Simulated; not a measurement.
# Eu2Ge2K2Pt8, r2SCAN: a self-consistent calculation at fixed positions

Program: an electronic-structure code (development build), plane waves with its own PAW datasets. The cell is a known structure type with other elements put in, at an estimated volume. It was generated, and needn't be a real material.

## Input

Lengths are in Å, energies in eV and positions fractional. Keys for the starting density, mixing and convergence are left out.

```yaml
crystal:
  lattice:
    - [6.2156, 0.0, 0.0]
    - [0.0, 6.348314, 0.0]
    - [-2.510969, 0.0, 7.820743]
  atoms:
    - { symbol: Eu, position: [0.2698, 0.96425, 0.94753] }
    - { symbol: Eu, position: [0.7302, 0.46425, 0.05247] }
    - { symbol: Ge, position: [0.72077, 0.99863, 0.82084] }
    - { symbol: Ge, position: [0.27923, 0.49863, 0.17916] }
    - { symbol: K, position: [0.2329, 0.9821, 0.4361] }
    - { symbol: K, position: [0.7671, 0.4821, 0.5639] }
    - { symbol: Pt, position: [0.4741, 0.2375, 0.7753] }
    - { symbol: Pt, position: [0.5259, 0.7375, 0.2247] }
    - { symbol: Pt, position: [0.4843, 0.228, 0.2084] }
    - { symbol: Pt, position: [0.5157, 0.728, 0.7916] }
    - { symbol: Pt, position: [0.9208, 0.0008, 0.6589] }
    - { symbol: Pt, position: [0.0792, 0.5008, 0.3411] }
    - { symbol: Pt, position: [0.0729, 0.5567, 0.927] }
    - { symbol: Pt, position: [0.9271, 0.0567, 0.073] }
kpoints:
  mp_grid: { grid: [3, 3, 3], shift: [0.0, 0.0, 0.0] }
magnetization:
  spin_polarized: false
scf:
  occupations: { method: fermi_dirac, width: 0.0921 }
  lower_state_search: standard
hamiltonian:
  pseudopotentials: { kind: paw }
  xc: r2scan
basis:
  ecutwfc: 500
```

## Result

- Free energy: -129527.3716 eV per cell, -9251.9551 eV per atom (its zero depends on the PAW datasets)
- Energy extrapolated to zero smearing: -129527.3203 eV per cell
- Valence electrons: 224
- k-points at the start of the run: 10
- Spin: not polarised

Electrons near each atom are the smooth valence density's integral over a sphere (radii in Å: Eu 1.40, Ge 1.40, K 1.40, Pt 1.40). The spheres may overlap, only waves up to 11 Å⁻¹ are summed, and the values aren't ionic charges.

| Atom | Electrons |
|---|---|
| Eu 1 | 15.06 |
| Eu 2 | 15.06 |
| Ge 3 | 15.28 |
| Ge 4 | 15.28 |
| K 5 | 7.90 |
| K 6 | 7.90 |
| Pt 7 | 17.29 |
| Pt 8 | 17.29 |
| Pt 9 | 17.31 |
| Pt 10 | 17.31 |
| Pt 11 | 17.27 |
| Pt 12 | 17.27 |
| Pt 13 | 17.27 |
| Pt 14 | 17.27 |

Long-wave Fourier components of the smooth valence density, as its integral over the cell times exp(-iG·r), in electrons:

| h k l | d, Å | Re | Im |
|---|---|---|---|
| 0 0 1 | 7.821 | 51.2 | 0.00 |
| 1 0 0 | 5.918 | -13.0 | 0.00 |
| 1 0 -1 | 5.617 | 13.8 | 0.00 |
| 0 1 1 | 4.929 | -5.10 | 35.7 |
| 0 1 -1 | 4.929 | 5.10 | -35.7 |
| 1 1 0 | 4.329 | 3.93 | 9.83 |
| 1 -1 0 | 4.329 | -3.93 | 9.83 |
| 1 1 -1 | 4.207 | 10.0 | -4.74 |
| 1 -1 -1 | 4.207 | -10.0 | -4.74 |
| 1 0 1 | 4.148 | -29.3 | 0.00 |
| 0 0 2 | 3.910 | -29.9 | 0.00 |
| 1 0 -2 | 3.848 | 26.4 | 0.00 |
| 1 1 1 | 3.473 | 1.96 | 7.66 |
| 1 -1 1 | 3.473 | -1.96 | 7.66 |

This state isn't known to be the ground state.
